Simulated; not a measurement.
# Hf2Ir3Os, a composed functional: a self-consistent calculation at fixed positions

Program: an electronic-structure code (development build), plane waves with its own PAW datasets. The cell is a crystal's, with a point defect. It was generated, and needn't be a real material.

## Input

Lengths are in Å, energies in eV and positions fractional. Keys for the starting density, mixing and convergence are left out.

```yaml
crystal:
  lattice:
    - [-0.010366, 3.607657, 3.63652]
    - [3.580025, -0.022853, 3.649007]
    - [3.559029, 3.599149, -0.001857]
  atoms:
    - { symbol: Hf, position: [0.956877, 0.045845, 0.002987] }
    - { symbol: Hf, position: [0.192875, 0.246828, 0.296837] }
    - { symbol: Ir, position: [0.576471, 0.692673, 0.615407] }
    - { symbol: Ir, position: [0.112075, 0.647671, 0.593323] }
    - { symbol: Ir, position: [0.583332, 0.678806, 0.071504] }
    - { symbol: Os, position: [0.616129, 0.120444, 0.698171] }
kpoints:
  mp_grid: { grid: [3, 3, 3], shift: [0, 0, 0] }
magnetization:
  spin_polarized: false
scf:
  occupations: { method: fermi_dirac }
hamiltonian:
  pseudopotentials: { kind: paw }
  xc:
    exchange: hjs_pbesol
    correlation: pbesol
    exx: { coeff: 0.219, omega: 0.154 }
basis:
  ecutwfc: 420
```

## Result

The hybrid ran on the mesh above. Its free energy and density were then corrected to a 4×4×4 mesh, by adding the change that a PBEsol run showed between the two meshes.

- Free energy: -78029.7090 eV per cell, -13004.9515 eV per atom (its zero depends on the PAW datasets)
- Valence electrons: 119
- k-points at the start of the run: 14
- Spin: not polarised

Electrons near each atom are the smooth valence density's integral over a sphere (radii in Å: Hf 1.40, Ir 1.40, Os 1.40). The spheres may overlap, only waves up to 11 Å⁻¹ are summed, and the values aren't ionic charges.

| Atom | Electrons |
|---|---|
| Hf 1 | 24.10 |
| Hf 2 | 24.10 |
| Ir 3 | 16.64 |
| Ir 4 | 16.51 |
| Ir 5 | 16.94 |
| Os 6 | 15.71 |

Long-wave Fourier components of the smooth valence density, as its integral over the cell times exp(-iG·r), in electrons:

| h k l | d, Å | Re | Im |
|---|---|---|---|
| 0 1 0 | 4.191 | 11.2 | -1.03 |
| 1 0 0 | 4.172 | 5.80 | -1.95 |
| 0 0 1 | 4.158 | 2.13 | 0.97 |
| 1 1 1 | 4.156 | 3.59 | 2.49 |
| 1 1 0 | 3.644 | -1.11 | -8.39 |
| 1 0 1 | 3.615 | -10.4 | 3.72 |
| 0 1 1 | 3.575 | 0.82 | -1.76 |
| 0 1 -1 | 2.571 | 31.6 | -4.37 |
| 2 1 1 | 2.561 | 27.0 | 8.11 |
| 1 2 1 | 2.555 | 32.0 | 2.55 |
| 1 -1 0 | 2.553 | 24.9 | 21.5 |
| 1 0 -1 | 2.548 | 24.9 | 21.1 |
| 1 1 2 | 2.531 | 27.8 | -11.5 |
| 1 2 0 | 2.198 | 18.5 | 13.4 |

This state isn't known to be the ground state.
